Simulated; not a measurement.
# Ti2Ge2Er2, PBE +U: a self-consistent calculation at fixed positions

Program: an electronic-structure code (development build), plane waves with its own PAW datasets. The cell matches entry 1532022 of the Crystallography Open Database, at 1.002 times its volume per atom.

## Input

Lengths are in Å, energies in eV and positions fractional. Keys for the starting density, mixing and convergence are left out.

```yaml
crystal:
  lattice:
    - [4.01370954, 0.0, 0.0]
    - [0.0, 4.01370954, 0.0]
    - [0.0, 0.0, 7.54857196]
  atoms:
    - { symbol: Ti, position: [0.75, 0.25, 0.0] }
    - { symbol: Ti, position: [0.25, 0.75, 0.0] }
    - { symbol: Ge, position: [0.25, 0.25, 0.2491] }
    - { symbol: Ge, position: [0.75, 0.75, 0.7509] }
    - { symbol: Er, position: [0.25, 0.25, 0.6569] }
    - { symbol: Er, position: [0.75, 0.75, 0.3431] }
kpoints:
  mp_grid: { grid: [5, 5, 3], shift: [0.5, 0.5, 0.5] }
magnetization:
  spin_polarized: true
scf:
  occupations: { method: cold, width: 0.0164 }
hamiltonian:
  pseudopotentials: { kind: paw }
  xc: pbe
  hubbard:
    projectors: all-electron-ortho-atomic
    sites: [{ species: Ti, l: d, u_eff: 2.37 }]
basis:
  ecutwfc: 420
```

## Result

- Free energy: -37762.9483 eV per cell, -6293.8247 eV per atom (its zero depends on the PAW datasets)
- Energy extrapolated to zero smearing: -37762.9481 eV per cell
- Valence electrons: 96
- k-points at the start of the run: 38 (the crystal's symmetry wasn't imposed)
- Spin: collinear
- Total spin moment of the cell: about 7.1 μB

Electrons near each atom are the smooth valence density's integral over a sphere (radii in Å: Ti 1.40, Ge 1.40, Er 1.40). The spheres may overlap, only waves up to 11 Å⁻¹ are summed, and the values aren't ionic charges. The spin moments are the program's own, from other spheres that don't overlap.

| Atom | Electrons | Spin moment, μB |
|---|---|---|
| Ti 1 | 10.90 | 0.81 |
| Ti 2 | 10.90 | 0.81 |
| Ge 3 | 13.21 | -0.03 |
| Ge 4 | 13.21 | -0.03 |
| Er 5 | 19.95 | 2.59 |
| Er 6 | 19.95 | 2.59 |

Long-wave Fourier components of the smooth valence density, as its integral over the cell times exp(-iG·r), in electrons:

| h k l | d, Å | Re | Im |
|---|---|---|---|
| 0 0 1 | 7.549 | -0.31 | 0.00 |
| 0 0 2 | 3.774 | -17.8 | 0.00 |
| 0 1 1 | 3.544 | 5.37 | 0.00 |
| 0 1 -1 | 3.544 | -5.37 | 0.00 |
| 1 0 1 | 3.544 | 5.38 | 0.00 |
| 1 0 -1 | 3.544 | -5.37 | 0.00 |
| 1 1 0 | 2.838 | -32.9 | 0.00 |
| 1 -1 0 | 2.838 | 32.9 | 0.00 |
| 0 1 2 | 2.750 | -25.1 | 0.00 |
| 0 1 -2 | 2.750 | 25.1 | 0.00 |
| 1 0 2 | 2.750 | -25.2 | 0.00 |
| 1 0 -2 | 2.750 | 25.1 | 0.00 |
| 1 1 1 | 2.657 | 27.6 | 0.00 |
| 1 1 -1 | 2.657 | 27.6 | 0.00 |

This state isn't known to be the ground state. An open f shell has many self-consistent states, and a run often ends in a higher one.
